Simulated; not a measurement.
# MnH4Hf2, r2SCAN: a self-consistent calculation at fixed positions

Program: an electronic-structure code (development build), plane waves with its own PAW datasets. The cell is a stack of two films. It was generated, and needn't be a real material.

## Input

Lengths are in Å, energies in eV and positions fractional. Keys for the starting density, mixing and convergence are left out.

```yaml
crystal:
  lattice:
    - [3.042817, -8.9e-05, 0.000195]
    - [-1.19339, 2.793639, -0.00035]
    - [0.000581, -0.000887, 9.071518]
  atoms:
    - { symbol: Mn, position: [0.762745, 0.13785, 0.103364] }
    - { symbol: H, position: [0.827408, 0.074459, 0.479111] }
    - { symbol: H, position: [0.232521, 0.712453, 0.836522] }
    - { symbol: H, position: [0.127965, 0.777312, 0.297083] }
    - { symbol: H, position: [0.545432, 0.419886, 0.658098] }
    - { symbol: Hf, position: [0.434235, 0.426888, 0.382451] }
    - { symbol: Hf, position: [0.851312, 0.994652, 0.758498] }
kpoints:
  mp_grid: { grid: [6, 6, 2], shift: [0.5, 0.0, 0.5] }
magnetization:
  spin_polarized: false
scf:
  occupations: { method: fermi_dirac }
  lower_state_search: "off"
hamiltonian:
  pseudopotentials: { kind: paw }
  xc: r2scan
basis:
  ecutwfc: 500
```

## Result

- Free energy: -35431.8452 eV per cell, -5061.6922 eV per atom (its zero depends on the PAW datasets)
- Energy extrapolated to zero smearing: -35431.7445 eV per cell
- Valence electrons: 71
- k-points at the start of the run: 36
- Spin: not polarised

Electrons near each atom are the smooth valence density's integral over a sphere (radii in Å: Mn 1.40, H 0.66, Hf 1.40). The spheres may overlap, only waves up to 11 Å⁻¹ are summed, and the values aren't ionic charges.

| Atom | Electrons |
|---|---|
| Mn 1 | 13.95 |
| H 2 | 0.73 |
| H 3 | 0.77 |
| H 4 | 0.74 |
| H 5 | 0.74 |
| Hf 6 | 24.19 |
| Hf 7 | 24.16 |

Long-wave Fourier components of the smooth valence density, as its integral over the cell times exp(-iG·r), in electrons:

| h k l | d, Å | Re | Im |
|---|---|---|---|
| 0 0 1 | 9.072 | -6.74 | -0.09 |
| 0 0 2 | 4.536 | -16.6 | 12.2 |
| 0 0 3 | 3.024 | 3.80 | -40.7 |
| 1 0 0 | 2.798 | -4.36 | 16.1 |
| 0 1 0 | 2.794 | 8.00 | -13.6 |
| 1 0 1 | 2.674 | 0.51 | 30.1 |
| 1 0 -1 | 2.674 | 23.1 | -5.79 |
| 0 1 -1 | 2.670 | 25.5 | -21.0 |
| 0 1 1 | 2.670 | 6.46 | 21.0 |
| 1 -1 0 | 2.537 | 17.7 | 17.5 |
| 1 -1 1 | 2.444 | -24.1 | 9.16 |
| 1 -1 -1 | 2.443 | -7.62 | 2.75 |
| 1 0 2 | 2.381 | 4.33 | -21.0 |
| 1 0 -2 | 2.381 | -23.3 | 3.33 |

This state isn't known to be the ground state.
